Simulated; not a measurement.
# Lu2S4Na2, r2SCAN: a self-consistent calculation at fixed positions

Program: an electronic-structure code (development build), plane waves with its own PAW datasets. The cell is strained, with displaced atoms. It was generated, and needn't be a real material.

## Input

Lengths are in Å, energies in eV and positions fractional. Keys for the starting density, mixing and convergence are left out.

```yaml
crystal:
  lattice:
    - [5.720339, 2.99402, -0.06336]
    - [-2.086978, 3.306132, -0.071406]
    - [0.096897, -2.287466, 6.570949]
  atoms:
    - { symbol: Lu, position: [0.980197, 0.947525, 0.003745] }
    - { symbol: Lu, position: [0.472658, 0.52669, 0.997306] }
    - { symbol: S, position: [0.123818, 0.381951, 0.754031] }
    - { symbol: S, position: [0.616717, 0.888726, 0.769836] }
    - { symbol: S, position: [0.39074, 0.07828, 0.224086] }
    - { symbol: S, position: [0.849995, 0.613411, 0.234189] }
    - { symbol: Na, position: [0.242412, 0.735308, 0.506185] }
    - { symbol: Na, position: [0.785483, 0.278123, 0.52912] }
kpoints:
  mp_grid: { grid: [3, 5, 3], shift: [0.5, 0.5, 0.5] }
magnetization:
  spin_polarized: false
scf:
  occupations: { method: fermi_dirac }
  lower_state_search: "off"
hamiltonian:
  pseudopotentials: { kind: paw }
  xc: r2scan
basis:
  ecutwfc: 500
```

## Result

- Free energy: -36103.6042 eV per cell, -4512.9505 eV per atom (its zero depends on the PAW datasets)
- Energy extrapolated to zero smearing: -36103.6042 eV per cell
- Valence electrons: 92
- k-points at the start of the run: 23
- Spin: not polarised

Electrons near each atom are the smooth valence density's integral over a sphere (radii in Å: Lu 1.40, S 1.32, Na 1.40). The spheres may overlap, only waves up to 11 Å⁻¹ are summed, and the values aren't ionic charges.

| Atom | Electrons |
|---|---|
| Lu 1 | 22.85 |
| Lu 2 | 23.03 |
| S 3 | 5.53 |
| S 4 | 5.49 |
| S 5 | 5.51 |
| S 6 | 5.48 |
| Na 7 | 8.33 |
| Na 8 | 8.41 |

Long-wave Fourier components of the smooth valence density, as its integral over the cell times exp(-iG·r), in electrons:

| h k l | d, Å | Re | Im |
|---|---|---|---|
| 0 0 1 | 6.520 | 30.9 | 1.72 |
| 1 0 0 | 6.327 | 1.19 | -0.49 |
| 1 0 -1 | 5.023 | -2.66 | -0.68 |
| 1 0 1 | 4.175 | -2.51 | -0.34 |
| 0 1 -1 | 3.771 | -0.29 | 10.9 |
| 0 1 0 | 3.694 | -2.14 | 10.1 |
| 1 -1 0 | 3.393 | 19.7 | 3.26 |
| 1 -1 1 | 3.284 | 35.6 | 0.09 |
| 0 0 2 | 3.260 | 37.2 | -3.94 |
| 1 1 -1 | 3.197 | 20.4 | 8.24 |
| 2 0 0 | 3.164 | 20.9 | 12.4 |
| 1 0 -2 | 3.141 | 0.69 | 0.21 |
| 2 0 -1 | 3.076 | 35.5 | 9.11 |
| 1 1 0 | 3.019 | 34.8 | 5.01 |

This state isn't known to be the ground state.
